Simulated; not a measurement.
# Ru4Si4Gd4, PBE: a self-consistent calculation at fixed positions

Program: an electronic-structure code (development build), plane waves with its own PAW datasets. The cell is strained, with displaced atoms. It was generated, and needn't be a real material.

## Input

Lengths are in Å, energies in eV and positions fractional. Keys for the starting density, mixing and convergence are left out.

```yaml
crystal:
  lattice:
    - [4.299964, -0.018908, -6.691162]
    - [-0.060142, 4.223071, -0.026126]
    - [4.175868, -0.101375, 6.612533]
  atoms:
    - { symbol: Ru, position: [0.363272, 0.253531, 0.372045] }
    - { symbol: Ru, position: [0.884663, 0.255052, 0.880713] }
    - { symbol: Ru, position: [0.131032, 0.753839, 0.122847] }
    - { symbol: Ru, position: [0.620817, 0.736322, 0.629511] }
    - { symbol: Si, position: [0.041089, 0.277696, 0.212352] }
    - { symbol: Si, position: [0.545341, 0.244583, 0.722728] }
    - { symbol: Si, position: [0.462133, 0.743419, 0.289722] }
    - { symbol: Si, position: [0.965037, 0.726802, 0.796048] }
    - { symbol: Gd, position: [0.28478, 0.235896, 0.964914] }
    - { symbol: Gd, position: [0.796865, 0.26493, 0.470822] }
    - { symbol: Gd, position: [0.210755, 0.760057, 0.539511] }
    - { symbol: Gd, position: [0.716423, 0.745724, 0.031082] }
kpoints:
  mp_grid: { grid: [3, 4, 3], shift: [0.5, 0.5, 0.0] }
magnetization:
  spin_polarized: false
scf:
  occupations: { method: fermi_dirac }
  lower_state_search: "off"
hamiltonian:
  pseudopotentials: { kind: paw }
  xc: pbe
basis:
  ecutwfc: 420
```

## Result

- Free energy: -63367.6613 eV per cell, -5280.6384 eV per atom (its zero depends on the PAW datasets)
- Energy extrapolated to zero smearing: -63365.9691 eV per cell
- Valence electrons: 152
- k-points at the start of the run: 18
- Spin: not polarised

Electrons near each atom are the smooth valence density's integral over a sphere (radii in Å: Ru 1.40, Si 1.40, Gd 1.40). The spheres may overlap, only waves up to 11 Å⁻¹ are summed, and the values aren't ionic charges.

| Atom | Electrons |
|---|---|
| Ru 1 | 15.45 |
| Ru 2 | 15.54 |
| Ru 3 | 15.54 |
| Ru 4 | 15.44 |
| Si 5 | 3.91 |
| Si 6 | 3.76 |
| Si 7 | 3.77 |
| Si 8 | 3.92 |
| Gd 9 | 15.92 |
| Gd 10 | 15.87 |
| Gd 11 | 15.89 |
| Gd 12 | 15.91 |

Long-wave Fourier components of the smooth valence density, as its integral over the cell times exp(-iG·r), in electrons:

| h k l | d, Å | Re | Im |
|---|---|---|---|
| 1 0 0 | 7.208 | 2.51 | -2.20 |
| 0 0 1 | 7.085 | 1.40 | 1.28 |
| 1 0 -1 | 6.651 | 35.7 | 0.64 |
| 1 0 1 | 4.236 | -2.07 | -0.01 |
| 0 1 0 | 4.221 | -1.79 | 0.05 |
| 2 0 -1 | 3.959 | -1.55 | -3.11 |
| 1 0 -2 | 3.898 | 2.68 | -0.26 |
| 0 1 -1 | 3.677 | 2.62 | 0.21 |
| 1 -1 0 | 3.671 | 0.75 | -2.06 |
| 1 1 0 | 3.615 | -0.89 | -6.10 |
| 2 0 0 | 3.604 | -37.4 | 0.74 |
| 1 1 -1 | 3.585 | -38.8 | 0.58 |
| 0 1 1 | 3.579 | 0.89 | 0.03 |
| 1 -1 -1 | 3.544 | 35.1 | 0.24 |

This state isn't known to be the ground state.
